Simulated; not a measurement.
# Tm2Ge2K2S7Se, a composed functional: a self-consistent calculation at fixed positions

Program: an electronic-structure code (development build), plane waves with its own PAW datasets. The cell is a crystal's, with a point defect. It was generated, and needn't be a real material.

## Input

Lengths are in Å, energies in eV and positions fractional. Keys for the starting density, mixing and convergence are left out.

```yaml
crystal:
  lattice:
    - [6.344906, -0.003368, 0.001898]
    - [-0.00348, 6.558339, 0.000194]
    - [-2.634312, 0.001639, 8.087334]
  atoms:
    - { symbol: Tm, position: [0.251194, 0.443765, 0.525809] }
    - { symbol: Tm, position: [0.737847, 0.983839, 0.460978] }
    - { symbol: Ge, position: [0.792241, 0.516465, 0.71344] }
    - { symbol: Ge, position: [0.239727, 0.008567, 0.313082] }
    - { symbol: K, position: [0.29273, 0.470984, 0.088668] }
    - { symbol: K, position: [0.737546, 0.012059, 0.943826] }
    - { symbol: S, position: [0.554851, 0.537197, 0.857488] }
    - { symbol: S, position: [0.441179, 0.002526, 0.175306] }
    - { symbol: S, position: [0.046651, 0.711657, 0.731162] }
    - { symbol: S, position: [0.972549, 0.214585, 0.257179] }
    - { symbol: S, position: [0.971248, 0.259285, 0.700103] }
    - { symbol: Se, position: [0.009447, 0.759143, 0.28924] }
    - { symbol: S, position: [0.593028, 0.556769, 0.41532] }
    - { symbol: S, position: [0.414254, 0.071612, 0.575174] }
kpoints:
  mp_grid: { grid: [3, 3, 3], shift: [0.0, 0.0, 0.0] }
magnetization:
  spin_polarized: false
scf:
  occupations: { method: fermi_dirac }
  lower_state_search: "off"
hamiltonian:
  pseudopotentials: { kind: paw }
  xc:
    exchange: { pbe: { weight: 1.0, kappa: 0.961, mu: 0.2339 } }
    correlation: pbe
basis:
  ecutwfc: 420
```

## Result

- Free energy: -49395.2828 eV per cell, -3528.2345 eV per atom (its zero depends on the PAW datasets)
- Energy extrapolated to zero smearing: -49394.8198 eV per cell
- Valence electrons: 150
- k-points at the start of the run: 14
- Spin: not polarised

Electrons near each atom are the smooth valence density's integral over a sphere (radii in Å: Tm 1.40, Ge 1.40, K 1.40, S 1.32, Se 1.40). The spheres may overlap, only waves up to 11 Å⁻¹ are summed, and the values aren't ionic charges.

| Atom | Electrons |
|---|---|
| Tm 1 | 20.80 |
| Tm 2 | 20.87 |
| Ge 3 | 13.71 |
| Ge 4 | 14.10 |
| K 5 | 7.87 |
| K 6 | 7.85 |
| S 7 | 5.33 |
| S 8 | 5.67 |
| S 9 | 5.52 |
| S 10 | 5.49 |
| S 11 | 5.54 |
| Se 12 | 15.23 |
| S 13 | 5.33 |
| S 14 | 5.53 |

Long-wave Fourier components of the smooth valence density, as its integral over the cell times exp(-iG·r), in electrons:

| h k l | d, Å | Re | Im |
|---|---|---|---|
| 0 0 1 | 8.088 | -45.4 | -12.9 |
| 0 1 0 | 6.558 | 1.69 | 3.77 |
| 1 0 0 | 6.034 | 10.9 | -0.69 |
| 1 0 -1 | 5.766 | 15.8 | 8.65 |
| 0 1 1 | 5.094 | 6.35 | -28.8 |
| 0 1 -1 | 5.094 | -11.7 | 32.6 |
| 1 -1 0 | 4.442 | 7.61 | 11.0 |
| 1 1 0 | 4.438 | -11.3 | 28.9 |
| 1 -1 -1 | 4.333 | 0.17 | -8.71 |
| 1 1 -1 | 4.328 | 1.84 | -13.8 |
| 1 0 1 | 4.247 | -23.2 | -1.98 |
| 0 0 2 | 4.044 | 1.99 | 8.36 |
| 1 0 -2 | 3.976 | -11.2 | -2.19 |
| 1 -1 1 | 3.566 | -10.9 | -15.2 |

This state isn't known to be the ground state.
